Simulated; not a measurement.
# NbBr2, PBE: a self-consistent calculation at fixed positions

Program: an electronic-structure code (development build), plane waves with its own PAW datasets. The system is an isolated atom, molecule or cluster in a periodic box.

## Input

Lengths are in Å, energies in eV and positions fractional. Keys for the starting density, mixing and convergence are left out.

```yaml
crystal:
  lattice:
    - [11.81039, 0.0, 0.0]
    - [0.0, 10.704409, 0.0]
    - [0.0, 0.0, 11.292023]
  atoms:
    - { symbol: Nb, position: [0.488689132, 0.59612676, 0.416671687], spin: 1 }
    - { symbol: Br, position: [0.633947363, 0.40387324, 0.382856489] }
    - { symbol: Br, position: [0.366052637, 0.559930727, 0.617143511] }
kpoints:
  mp_grid: { grid: [1, 1, 1], shift: [0.0, 0.0, 0.0] }
magnetization:
  spin_polarized: true
scf:
  occupations: { method: gaussian, width: 0.058 }
hamiltonian:
  pseudopotentials: { kind: paw }
  xc: pbe
basis:
  ecutwfc: 420
```

## Result

- Free energy: -10116.5004 eV per cell, -3372.1668 eV per atom (its zero depends on the PAW datasets)
- Energy extrapolated to zero smearing: -10116.5004 eV per cell
- Valence electrons: 27
- k-points at the start of the run: 1
- Spin: collinear
- Total spin moment of the cell: about 3.0 μB

Electrons near each atom are the smooth valence density's integral over a sphere (radii in Å: Nb 1.40, Br 1.40). The spheres may overlap, only waves up to 11 Å⁻¹ are summed, and the values aren't ionic charges. The spin moments are the program's own, from other spheres that don't overlap.

| Atom | Electrons | Spin moment, μB |
|---|---|---|
| Nb 1 | 10.93 | 1.99 |
| Br 2 | 5.98 | -0.05 |
| Br 3 | 5.98 | -0.05 |

Long-wave Fourier components of the smooth valence density, as its integral over the cell times exp(-iG·r), in electrons:

| h k l | d, Å | Re | Im |
|---|---|---|---|
| 1 0 0 | 11.810 | -21.0 | -0.84 |
| 0 0 1 | 11.292 | -20.4 | -5.91 |
| 0 1 0 | 10.704 | -21.5 | 5.34 |
| 1 0 1 | 8.162 | 22.1 | 6.34 |
| 1 0 -1 | 8.162 | 10.2 | -4.91 |
| 1 1 0 | 7.931 | 21.5 | -4.36 |
| 1 -1 0 | 7.931 | 11.9 | 6.63 |
| 0 1 1 | 7.769 | 15.5 | -0.40 |
| 0 1 -1 | 7.769 | 17.0 | -8.78 |
| 1 1 1 | 6.490 | -21.6 | -1.14 |
| 1 1 -1 | 6.490 | -10.9 | 8.66 |
| 1 -1 1 | 6.490 | -13.7 | -8.90 |
| 1 -1 -1 | 6.490 | -5.12 | -2.23 |
| 2 0 0 | 5.905 | 9.14 | 1.46 |

This state isn't known to be the ground state.
